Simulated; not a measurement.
# Cs2NiCl6, PBE with spin-orbit coupling: a self-consistent calculation at fixed positions

Program: an electronic-structure code (development build), plane waves with its own PAW datasets. The cell is a known structure type with other elements put in, then strained and with its atoms displaced. It was generated, and needn't be a real material.

## Input

Lengths are in Å, energies in eV and positions fractional. Keys for the starting density, mixing and convergence are left out.

```yaml
crystal:
  lattice:
    - [0.01145, 5.077611, 5.038288]
    - [5.054453, -0.006815, 5.056553]
    - [5.051868, 5.093292, -0.00423]
  atoms:
    - { symbol: Cs, position: [0.229652, 0.266403, 0.260215] }
    - { symbol: Cs, position: [0.702076, 0.772681, 0.751989] }
    - { symbol: Ni, position: [0.015871, 0.003193, 0.993491] }
    - { symbol: Cl, position: [0.752437, 0.228608, 0.25798] }
    - { symbol: Cl, position: [0.255628, 0.769149, 0.213254] }
    - { symbol: Cl, position: [0.248447, 0.761392, 0.770788] }
    - { symbol: Cl, position: [0.737163, 0.268921, 0.749035] }
    - { symbol: Cl, position: [0.256481, 0.238136, 0.736873] }
    - { symbol: Cl, position: [0.770705, 0.786917, 0.202161] }
kpoints:
  mp_grid: { grid: [3, 3, 3], shift: [0.5, 0.5, 0.0] }
magnetization:
  noncollinear: true
  spin_orbit: true
scf:
  occupations: { method: fermi_dirac }
hamiltonian:
  pseudopotentials: { kind: paw_fr }
  xc: pbe
basis:
  ecutwfc: 420
```

## Result

- Free energy: -23676.6964 eV per cell, -2630.7440 eV per atom (its zero depends on the PAW datasets)
- Energy extrapolated to zero smearing: -23676.6415 eV per cell
- Valence electrons: 78
- k-points at the start of the run: 14
- Spin: spinor wavefunctions, with every site's spin moment under 0.01 μB

Electrons near each atom are the smooth valence density's integral over a sphere (radii in Å: Cs 1.40, Ni 1.38, Cl 1.28). The spheres may overlap, only waves up to 11 Å⁻¹ are summed, and the values aren't ionic charges.

| Atom | Electrons |
|---|---|
| Cs 1 | 6.70 |
| Cs 2 | 6.71 |
| Ni 3 | 17.30 |
| Cl 4 | 6.10 |
| Cl 5 | 6.13 |
| Cl 6 | 6.13 |
| Cl 7 | 6.07 |
| Cl 8 | 6.12 |
| Cl 9 | 6.12 |

Long-wave Fourier components of the smooth valence density, as its integral over the cell times exp(-iG·r), in electrons:

| h k l | d, Å | Re | Im |
|---|---|---|---|
| 0 1 0 | 5.856 | 19.6 | -0.50 |
| 0 0 1 | 5.851 | 19.1 | 1.07 |
| 1 1 1 | 5.845 | 20.7 | -1.28 |
| 1 0 0 | 5.827 | 15.2 | -1.88 |
| 1 0 1 | 5.089 | 15.3 | -4.44 |
| 1 1 0 | 5.050 | 15.3 | -1.95 |
| 0 1 1 | 5.047 | 15.2 | 4.09 |
| 0 1 -1 | 3.592 | 14.6 | 3.76 |
| 1 1 2 | 3.587 | 14.0 | 1.52 |
| 1 -1 0 | 3.580 | 13.3 | 0.50 |
| 2 1 1 | 3.576 | 13.1 | -0.90 |
| 1 2 1 | 3.575 | 14.1 | -2.13 |
| 1 0 -1 | 3.565 | 13.6 | 0.76 |
| 1 0 2 | 3.069 | 14.9 | -0.18 |

This state isn't known to be the ground state.
